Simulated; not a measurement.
# Rh4Se6, r2SCAN: a self-consistent calculation at fixed positions

Program: an electronic-structure code (development build), plane waves with its own PAW datasets. The system is an isolated atom, molecule or cluster in a periodic box.

## Input

Lengths are in Å, energies in eV and positions fractional. Keys for the starting density, mixing and convergence are left out.

```yaml
crystal:
  lattice:
    - [12.721785, 0.0, 0.0]
    - [0.0, 15.048825, 0.0]
    - [0.0, 0.0, 13.116316]
  atoms:
    - { symbol: Rh, position: [0.505213927, 0.502658358, 0.500125811], spin: 1 }
    - { symbol: Se, position: [0.3715609, 0.602172101, 0.564427671] }
    - { symbol: Se, position: [0.388076979, 0.400622122, 0.411343855] }
    - { symbol: Se, position: [0.647012439, 0.399021101, 0.429142375] }
    - { symbol: Se, position: [0.481135174, 0.58440001, 0.342369907] }
    - { symbol: Se, position: [0.631898148, 0.597262242, 0.584709506] }
    - { symbol: Se, position: [0.529501685, 0.418144208, 0.657630093] }
    - { symbol: Rh, position: [0.494183653, 0.701595853, 0.647353539], spin: 1 }
    - { symbol: Rh, position: [0.352987561, 0.684285799, 0.404965784], spin: 1 }
    - { symbol: Rh, position: [0.527440418, 0.298404147, 0.346942233], spin: 1 }
kpoints:
  mp_grid: { grid: [1, 1, 1], shift: [0.0, 0.0, 0.0] }
magnetization:
  spin_polarized: true
scf:
  occupations: { method: cold, width: 0.1152 }
hamiltonian:
  pseudopotentials: { kind: paw }
  xc: r2scan
basis:
  ecutwfc: 500
```

## Result

- Free energy: -58520.8200 eV per cell, -5852.0820 eV per atom (its zero depends on the PAW datasets)
- Energy extrapolated to zero smearing: -58520.8200 eV per cell
- Valence electrons: 164
- k-points at the start of the run: 1
- Spin: collinear
- Total spin moment of the cell: about 4.0 μB

Electrons near each atom are the smooth valence density's integral over a sphere (radii in Å: Rh 1.40, Se 1.40). The spheres may overlap, only waves up to 11 Å⁻¹ are summed, and the values aren't ionic charges. The spin moments are the program's own, from other spheres that don't overlap.

| Atom | Electrons | Spin moment, μB |
|---|---|---|
| Rh 1 | 16.55 | 0.19 |
| Se 2 | 15.09 | 0.00 |
| Se 3 | 14.89 | 0.22 |
| Se 4 | 14.89 | 0.22 |
| Se 5 | 14.98 | -0.16 |
| Se 6 | 14.92 | 0.22 |
| Se 7 | 14.74 | 0.70 |
| Rh 8 | 15.93 | 0.83 |
| Rh 9 | 16.03 | -0.35 |
| Rh 10 | 15.94 | 0.82 |

Long-wave Fourier components of the smooth valence density, as its integral over the cell times exp(-iG·r), in electrons:

| h k l | d, Å | Re | Im |
|---|---|---|---|
| 0 1 0 | 15.049 | -112 | 15.5 |
| 0 0 1 | 13.116 | -122 | -10.5 |
| 1 0 0 | 12.722 | -133 | -6.60 |
| 0 1 1 | 9.888 | 65.3 | -8.87 |
| 0 1 -1 | 9.888 | 106 | -17.6 |
| 1 1 0 | 9.715 | 109 | -8.79 |
| 1 -1 0 | 9.715 | 71.2 | 10.5 |
| 1 0 1 | 9.132 | 86.3 | 12.4 |
| 1 0 -1 | 9.132 | 106 | -0.41 |
| 1 1 1 | 7.807 | -57.7 | -3.76 |
| 1 1 -1 | 7.807 | -107 | 18.6 |
| 1 -1 1 | 7.807 | -64.4 | -3.73 |
| 1 -1 -1 | 7.807 | -41.8 | -15.0 |
| 0 2 0 | 7.524 | 13.1 | -12.2 |

A later search on this cell and these settings reached a state 2.5 meV per atom lower, so the state above isn't the ground state.
